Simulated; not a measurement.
# KLuS2, HSE06 with spin-orbit coupling: a self-consistent calculation at fixed positions

Program: an electronic-structure code (development build), plane waves with its own PAW datasets. The cell is a known structure type with other elements put in, at an estimated volume. It was generated, and needn't be a real material.

## Input

Lengths are in Å, energies in eV and positions fractional. Keys for the starting density, mixing and convergence are left out.

```yaml
crystal:
  lattice:
    - [4.137825, 0.0, 0.0]
    - [-2.068913, 3.583465, 0.0]
    - [-2.068913, 1.194488, 7.256423]
  atoms:
    - { symbol: K, position: [0.0, 0.0, 0.0] }
    - { symbol: Lu, position: [0.5, 0.5, 0.5] }
    - { symbol: S, position: [0.23595, 0.76405, 0.70785] }
    - { symbol: S, position: [0.76405, 0.23595, 0.29215] }
kpoints:
  mp_grid: { grid: [3, 3, 2], shift: [0, 0, 0] }
magnetization:
  noncollinear: true
  spin_orbit: true
scf:
  occupations: { method: fermi_dirac }
hamiltonian:
  pseudopotentials: { kind: paw_fr }
  xc: hse06
basis:
  ecutwfc: 420
```

## Result

The hybrid ran on the mesh above. Its free energy and density were then corrected to a 5×5×3 mesh, by adding the change that a PBE run showed between the two meshes.

- Free energy: -18085.0296 eV per cell, -4521.2574 eV per atom (its zero depends on the PAW datasets)
- Valence electrons: 46
- k-points at the start of the run: 8
- Spin: spinor wavefunctions, with every site's spin moment under 0.01 μB

Electrons near each atom are the smooth valence density's integral over a sphere (radii in Å: K 1.40, Lu 1.40, S 1.32). The spheres may overlap, only waves up to 11 Å⁻¹ are summed, and the values aren't ionic charges.

| Atom | Electrons |
|---|---|
| K 1 | 7.84 |
| Lu 2 | 22.64 |
| S 3 | 5.36 |
| S 4 | 5.36 |

Long-wave Fourier components of the smooth valence density, as its integral over the cell times exp(-iG·r), in electrons:

| h k l | d, Å | Re | Im |
|---|---|---|---|
| 0 0 1 | 7.256 | -17.9 | 0.00 |
| 0 0 2 | 3.628 | 18.6 | 0.00 |
| 1 -1 -1 | 3.536 | -12.2 | 0.00 |
| 0 1 0 | 3.536 | -12.2 | 0.00 |
| 1 0 0 | 3.536 | -12.2 | 0.00 |
| 1 -1 0 | 3.404 | 17.4 | 0.00 |
| 0 1 1 | 3.404 | 17.4 | 0.00 |
| 1 0 -1 | 3.404 | 17.4 | 0.00 |
| 0 1 -1 | 2.993 | 27.2 | 0.00 |
| 1 0 1 | 2.993 | 27.2 | 0.00 |
| 1 -1 -2 | 2.993 | 27.2 | 0.00 |
| 0 1 2 | 2.767 | -9.69 | 0.00 |
| 1 -1 1 | 2.767 | -9.69 | 0.00 |
| 1 0 -2 | 2.767 | -9.69 | 0.00 |

This state isn't known to be the ground state.
